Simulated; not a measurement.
# Th2Br8, PBE: a self-consistent calculation at fixed positions

Program: an electronic-structure code (development build), plane waves with its own PAW datasets. The cell is strained, with displaced atoms. It was generated, and needn't be a real material.

## Input

Lengths are in Å, energies in eV and positions fractional. Keys for the starting density, mixing and convergence are left out.

```yaml
crystal:
  lattice:
    - [-4.465075, 4.490499, 4.022019]
    - [4.415322, -4.424294, 3.891963]
    - [4.442756, 4.401975, -3.947765]
  atoms:
    - { symbol: Th, position: [0.1315, 0.879958, 0.26452] }
    - { symbol: Th, position: [0.888025, 0.133251, 0.73698] }
    - { symbol: Br, position: [0.346394, 0.795737, 0.542056] }
    - { symbol: Br, position: [0.793489, 0.721021, 0.436777] }
    - { symbol: Br, position: [0.709697, 0.769765, 0.912165] }
    - { symbol: Br, position: [0.788982, 0.349227, 0.061823] }
    - { symbol: Br, position: [0.647963, 0.2114, 0.463889] }
    - { symbol: Br, position: [0.207216, 0.634065, 0.939125] }
    - { symbol: Br, position: [0.259019, 0.183072, 0.062193] }
    - { symbol: Br, position: [0.209285, 0.264156, 0.567753] }
kpoints:
  mp_grid: { grid: [3, 3, 3], shift: [0.5, 0.5, 0.0] }
magnetization:
  spin_polarized: false
scf:
  occupations: { method: fermi_dirac }
  lower_state_search: "off"
hamiltonian:
  pseudopotentials: { kind: paw }
  xc: pbe
basis:
  ecutwfc: 420
```

## Result

- Free energy: -48749.3642 eV per cell, -4874.9364 eV per atom (its zero depends on the PAW datasets)
- Energy extrapolated to zero smearing: -48749.3642 eV per cell
- Valence electrons: 80
- k-points at the start of the run: 14
- Spin: not polarised

Electrons near each atom are the smooth valence density's integral over a sphere (radii in Å: Th 1.40, Br 1.40). The spheres may overlap, only waves up to 11 Å⁻¹ are summed, and the values aren't ionic charges.

| Atom | Electrons |
|---|---|
| Th 1 | 8.52 |
| Th 2 | 8.50 |
| Br 3 | 6.20 |
| Br 4 | 6.13 |
| Br 5 | 6.08 |
| Br 6 | 6.10 |
| Br 7 | 6.20 |
| Br 8 | 6.13 |
| Br 9 | 6.13 |
| Br 10 | 6.18 |

Long-wave Fourier components of the smooth valence density, as its integral over the cell times exp(-iG·r), in electrons:

| h k l | d, Å | Re | Im |
|---|---|---|---|
| 1 -1 0 | 6.290 | -0.04 | -1.12 |
| 0 0 1 | 6.260 | -2.19 | 1.15 |
| 1 0 0 | 5.960 | 9.81 | -0.94 |
| 1 0 -1 | 5.938 | 9.81 | -0.39 |
| 0 1 0 | 5.865 | 9.17 | -0.48 |
| 0 1 -1 | 5.863 | -11.9 | 0.60 |
| 1 -1 1 | 4.446 | -18.3 | 1.78 |
| 1 -1 -1 | 4.429 | 18.7 | -0.34 |
| 1 1 -1 | 3.956 | -0.68 | -0.25 |
| 2 -1 0 | 3.586 | 0.88 | 0.44 |
| 2 -1 -1 | 3.577 | -0.51 | -0.80 |
| 1 0 1 | 3.558 | -0.81 | -0.18 |
| 1 0 -2 | 3.544 | -1.23 | 0.13 |
| 0 1 1 | 3.534 | -1.18 | -0.70 |

This state isn't known to be the ground state.
